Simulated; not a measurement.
# O3NdCl, r2SCANh: a self-consistent calculation at fixed positions

Program: an electronic-structure code (development build), plane waves with its own PAW datasets. The cell is a known structure type with other elements put in, at an estimated volume. It was generated, and needn't be a real material.

## Input

Lengths are in Å, energies in eV and positions fractional. Keys for the starting density, mixing and convergence are left out.

```yaml
crystal:
  lattice:
    - [4.21053, 0.0, 0.0]
    - [0.0, 4.21053, 0.0]
    - [0.0, 0.0, 4.21053]
  atoms:
    - { symbol: O, position: [0.5, 0.5, 0.0] }
    - { symbol: O, position: [0.0, 0.5, 0.5] }
    - { symbol: O, position: [0.5, 0.0, 0.5] }
    - { symbol: Nd, position: [0.0, 0.0, 0.0] }
    - { symbol: Cl, position: [0.5, 0.5, 0.5] }
kpoints:
  mp_grid: { grid: [3, 3, 3], shift: [0, 0, 0] }
magnetization:
  spin_polarized: false
scf:
  occupations: { method: methfessel_paxton, width: 0.0778 }
hamiltonian:
  pseudopotentials: { kind: paw }
  xc: r2scanh
basis:
  ecutwfc: 500
```

## Result

The hybrid ran on the mesh above. Its free energy and density were then corrected to a 4×4×4 mesh, by adding the change that an r2SCAN run showed between the two meshes.

- Free energy: -10124.8419 eV per cell, -2024.9684 eV per atom (its zero depends on the PAW datasets)
- Valence electrons: 39
- k-points at the start of the run: 4
- Spin: not polarised

Electrons near each atom are the smooth valence density's integral over a sphere (radii in Å: O 0.95, Nd 1.40, Cl 1.28). The spheres may overlap, only waves up to 11 Å⁻¹ are summed, and the values aren't ionic charges.

| Atom | Electrons |
|---|---|
| O 1 | 5.49 |
| O 2 | 5.49 |
| O 3 | 5.49 |
| Nd 4 | 11.17 |
| Cl 5 | 6.13 |

Long-wave Fourier components of the smooth valence density, as its integral over the cell times exp(-iG·r), in electrons:

| h k l | d, Å | Re | Im |
|---|---|---|---|
| 0 0 1 | 4.210 | -0.94 | 0.00 |
| 0 1 0 | 4.210 | -0.94 | 0.00 |
| 1 0 0 | 4.210 | -0.94 | 0.00 |
| 0 1 1 | 2.977 | 5.20 | 0.00 |
| 0 1 -1 | 2.977 | 5.20 | 0.00 |
| 1 0 1 | 2.977 | 5.20 | 0.00 |
| 1 0 -1 | 2.977 | 5.20 | 0.00 |
| 1 1 0 | 2.977 | 5.20 | 0.00 |
| 1 -1 0 | 2.977 | 5.20 | 0.00 |
| 1 1 1 | 2.431 | 13.9 | 0.00 |
| 1 1 -1 | 2.431 | 13.9 | 0.00 |
| 1 -1 1 | 2.431 | 13.9 | 0.00 |
| 1 -1 -1 | 2.431 | 13.9 | 0.00 |
| 0 0 2 | 2.105 | 14.7 | 0.00 |

A later search on this cell and these settings reached a state 130 meV per atom lower, so the state above isn't the ground state.
